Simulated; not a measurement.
# Ni4S8, a composed functional: a self-consistent calculation at fixed positions

Program: an electronic-structure code (development build), plane waves with its own PAW datasets. The cell is a known structure type with other elements put in, at an estimated volume. It was generated, and needn't be a real material.

## Input

Lengths are in Å, energies in eV and positions fractional. Keys for the starting density, mixing and convergence are left out.

```yaml
crystal:
  lattice:
    - [5.699001, 0.0, 0.0]
    - [0.0, 5.698002, 0.0]
    - [0.000999, 0.0, 5.699001]
  atoms:
    - { symbol: Ni, position: [0.7475, 0.1, 0.4975], spin: 2.0 }
    - { symbol: Ni, position: [0.2525, 0.6, 0.5025], spin: -2.0 }
    - { symbol: Ni, position: [0.2483, 0.103, 0.0019], spin: 2.0 }
    - { symbol: Ni, position: [0.7517, 0.603, 0.9981], spin: -2.0 }
    - { symbol: S, position: [0.853, 0.998, 0.106] }
    - { symbol: S, position: [0.147, 0.498, 0.894] }
    - { symbol: S, position: [0.137, 0.993, 0.606] }
    - { symbol: S, position: [0.863, 0.493, 0.394] }
    - { symbol: S, position: [0.644, 0.208, 0.896] }
    - { symbol: S, position: [0.356, 0.708, 0.104] }
    - { symbol: S, position: [0.3471, 0.204, 0.397] }
    - { symbol: S, position: [0.6529, 0.704, 0.603] }
kpoints:
  mp_grid: { grid: [3, 3, 3], shift: [0.0, 0.0, 0.0] }
magnetization:
  spin_polarized: true
scf:
  occupations: { method: fermi_dirac }
hamiltonian:
  pseudopotentials: { kind: paw }
  xc:
    exchange: { pbe: { weight: 1.0, kappa: 1.229, mu: 0.1617 } }
    correlation: pbe
basis:
  ecutwfc: 420
```

## Result

- Free energy: -30410.4666 eV per cell, -2534.2055 eV per atom (its zero depends on the PAW datasets)
- Energy extrapolated to zero smearing: -30410.3534 eV per cell
- Valence electrons: 120
- k-points at the start of the run: 14
- Spin: collinear
- Total spin moment of the cell: about 0.0 μB

Electrons near each atom are the smooth valence density's integral over a sphere (radii in Å: Ni 1.38, S 1.32). The spheres may overlap, only waves up to 11 Å⁻¹ are summed, and the values aren't ionic charges. The spin moments are the program's own, from other spheres that don't overlap.

| Atom | Electrons | Spin moment, μB |
|---|---|---|
| Ni 1 | 17.67 | 0.68 |
| Ni 2 | 17.67 | -0.68 |
| Ni 3 | 17.66 | 0.69 |
| Ni 4 | 17.66 | -0.69 |
| S 5 | 5.46 | 0.03 |
| S 6 | 5.46 | -0.03 |
| S 7 | 5.45 | 0.03 |
| S 8 | 5.45 | -0.03 |
| S 9 | 5.45 | 0.03 |
| S 10 | 5.45 | -0.03 |
| S 11 | 5.45 | 0.03 |
| S 12 | 5.45 | -0.03 |

Long-wave Fourier components of the smooth valence density, as its integral over the cell times exp(-iG·r), in electrons:

| h k l | d, Å | Re | Im |
|---|---|---|---|
| 0 0 1 | 5.699 | -0.03 | 0.00 |
| 1 0 0 | 5.699 | 0.43 | 0.00 |
| 1 0 1 | 4.030 | 0.30 | 0.00 |
| 1 0 -1 | 4.029 | 0.24 | 0.00 |
| 0 1 1 | 4.029 | -0.58 | -0.78 |
| 0 1 -1 | 4.029 | 0.58 | 0.78 |
| 1 1 0 | 4.029 | -0.49 | 0.43 |
| 1 -1 0 | 4.029 | 0.49 | 0.43 |
| 1 1 1 | 3.290 | -27.0 | -36.1 |
| 1 -1 1 | 3.290 | 27.0 | -36.1 |
| 1 1 -1 | 3.290 | -26.5 | -36.5 |
| 1 -1 -1 | 3.290 | 26.5 | -36.5 |
| 0 0 2 | 2.849 | 57.6 | 0.00 |
| 2 0 0 | 2.849 | -57.5 | 0.00 |

This state isn't known to be the ground state.
